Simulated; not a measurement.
# BePb3H4, a composed functional: a self-consistent calculation at fixed positions

Program: an electronic-structure code (development build), plane waves with its own PAW datasets. The cell is a crystal's, with a point defect. It was generated, and needn't be a real material.

## Input

Lengths are in Å, energies in eV and positions fractional. Keys for the starting density, mixing and convergence are left out.

```yaml
crystal:
  lattice:
    - [5.794159, 3.412933, 0.039198]
    - [-1.923835, 3.399854, -0.058416]
    - [0.06267, -0.050429, 4.95237]
  atoms:
    - { symbol: Be, position: [0.987847, 0.069162, 0.993871] }
    - { symbol: Pb, position: [0.490791, 0.496346, 0.004995] }
    - { symbol: Pb, position: [0.018788, 0.995132, 0.451224] }
    - { symbol: Pb, position: [0.471651, 0.49567, 0.478063] }
    - { symbol: H, position: [0.162484, 0.519959, 0.269129] }
    - { symbol: H, position: [0.696929, 0.994048, 0.286868] }
    - { symbol: H, position: [0.352434, 0.998141, 0.720933] }
    - { symbol: H, position: [0.822017, 0.520545, 0.751102] }
kpoints:
  mp_grid: { grid: [3, 5, 4], shift: [0.0, 0.5, 0.5] }
magnetization:
  spin_polarized: false
scf:
  occupations: { method: fermi_dirac }
  lower_state_search: "off"
hamiltonian:
  pseudopotentials: { kind: paw }
  xc: { exchange: rpbe, correlation: lyp }
basis:
  ecutwfc: 420
```

## Result

- Free energy: -35865.1657 eV per cell, -4483.1457 eV per atom (its zero depends on the PAW datasets)
- Energy extrapolated to zero smearing: -35865.1316 eV per cell
- Valence electrons: 48
- k-points at the start of the run: 30
- Spin: not polarised

Electrons near each atom are the smooth valence density's integral over a sphere (radii in Å: Be 1.31, Pb 1.40, H 0.66). The spheres may overlap, only waves up to 11 Å⁻¹ are summed, and the values aren't ionic charges.

| Atom | Electrons |
|---|---|
| Be 1 | 1.44 |
| Pb 2 | 12.34 |
| Pb 3 | 12.08 |
| Pb 4 | 12.36 |
| H 5 | 0.62 |
| H 6 | 0.60 |
| H 7 | 0.60 |
| H 8 | 0.57 |

Long-wave Fourier components of the smooth valence density, as its integral over the cell times exp(-iG·r), in electrons:

| h k l | d, Å | Re | Im |
|---|---|---|---|
| 1 0 0 | 6.723 | -10.4 | -3.94 |
| 0 0 1 | 4.950 | -9.44 | -4.99 |
| 1 0 1 | 4.010 | -8.88 | 0.75 |
| 1 0 -1 | 3.964 | -7.58 | 3.80 |
| 0 1 0 | 3.905 | -8.50 | -0.29 |
| 1 1 0 | 3.403 | 24.2 | 1.55 |
| 2 0 0 | 3.362 | 23.3 | 2.19 |
| 1 -1 0 | 3.351 | 24.0 | 0.58 |
| 0 1 -1 | 3.112 | -7.29 | 0.66 |
| 0 1 1 | 3.022 | -7.03 | -1.43 |
| 1 1 -1 | 2.831 | -8.46 | 3.00 |
| 1 -1 1 | 2.817 | -3.67 | -3.10 |
| 2 0 1 | 2.797 | -7.83 | -2.83 |
| 1 1 1 | 2.778 | -3.45 | -4.02 |

This state isn't known to be the ground state.
